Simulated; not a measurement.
# Na2TiF6, revPBE: a self-consistent calculation at fixed positions

Program: an electronic-structure code (development build), plane waves with its own PAW datasets. The cell is a known structure type with other elements put in, at an estimated volume. It was generated, and needn't be a real material.

## Input

Lengths are in Å, energies in eV and positions fractional. Keys for the starting density, mixing and convergence are left out.

```yaml
crystal:
  lattice:
    - [2.685817, 4.65197, 0.0]
    - [-2.685817, 4.65197, 0.0]
    - [0.0, 0.0, 4.367719]
  atoms:
    - { symbol: Na, position: [0.33333, 0.33334, 0.69254] }
    - { symbol: Na, position: [0.66667, 0.66666, 0.30746] }
    - { symbol: Ti, position: [0.0, 0.0, 0.0] }
    - { symbol: F, position: [0.15549, 0.1555, 0.22237] }
    - { symbol: F, position: [0.68901, 0.15549, 0.22237] }
    - { symbol: F, position: [0.1555, 0.68901, 0.22237] }
    - { symbol: F, position: [0.31099, 0.8445, 0.77763] }
    - { symbol: F, position: [0.8445, 0.84451, 0.77763] }
    - { symbol: F, position: [0.84451, 0.31099, 0.77763] }
kpoints:
  mp_grid: { grid: [4, 4, 4], shift: [0.0, 0.0, 0.5] }
magnetization:
  spin_polarized: false
scf:
  occupations: { method: fermi_dirac }
  lower_state_search: "off"
hamiltonian:
  pseudopotentials: { kind: paw }
  xc: revpbe
basis:
  ecutwfc: 420
```

## Result

- Free energy: -10348.2361 eV per cell, -1149.8040 eV per atom (its zero depends on the PAW datasets)
- Energy extrapolated to zero smearing: -10348.2361 eV per cell
- Valence electrons: 72
- k-points at the start of the run: 10
- Spin: not polarised

Electrons near each atom are the smooth valence density's integral over a sphere (radii in Å: Na 1.40, Ti 1.40, F 0.96). The spheres may overlap, only waves up to 11 Å⁻¹ are summed, and the values aren't ionic charges.

| Atom | Electrons |
|---|---|
| Na 1 | 8.13 |
| Na 2 | 8.13 |
| Ti 3 | 14.71 |
| F 4 | 6.81 |
| F 5 | 6.81 |
| F 6 | 6.81 |
| F 7 | 6.81 |
| F 8 | 6.81 |
| F 9 | 6.81 |

Long-wave Fourier components of the smooth valence density, as its integral over the cell times exp(-iG·r), in electrons:

| h k l | d, Å | Re | Im |
|---|---|---|---|
| 0 1 0 | 4.652 | 11.2 | 0.00 |
| 1 0 0 | 4.652 | 11.2 | 0.00 |
| 1 1 0 | 4.652 | 11.2 | 0.00 |
| 0 0 1 | 4.368 | 10.2 | 0.00 |
| 0 1 1 | 3.184 | 14.1 | 0.00 |
| 0 1 -1 | 3.184 | 8.51 | 0.00 |
| 1 0 1 | 3.184 | 14.1 | 0.00 |
| 1 0 -1 | 3.184 | 8.51 | 0.00 |
| 1 1 1 | 3.184 | 8.51 | 0.00 |
| 1 1 -1 | 3.184 | 14.1 | 0.00 |
| 1 2 0 | 2.686 | 9.35 | 0.00 |
| 1 -1 0 | 2.686 | 9.35 | 0.00 |
| 2 1 0 | 2.686 | 9.35 | 0.00 |
| 0 2 0 | 2.326 | -13.8 | 0.00 |

This state isn't known to be the ground state.
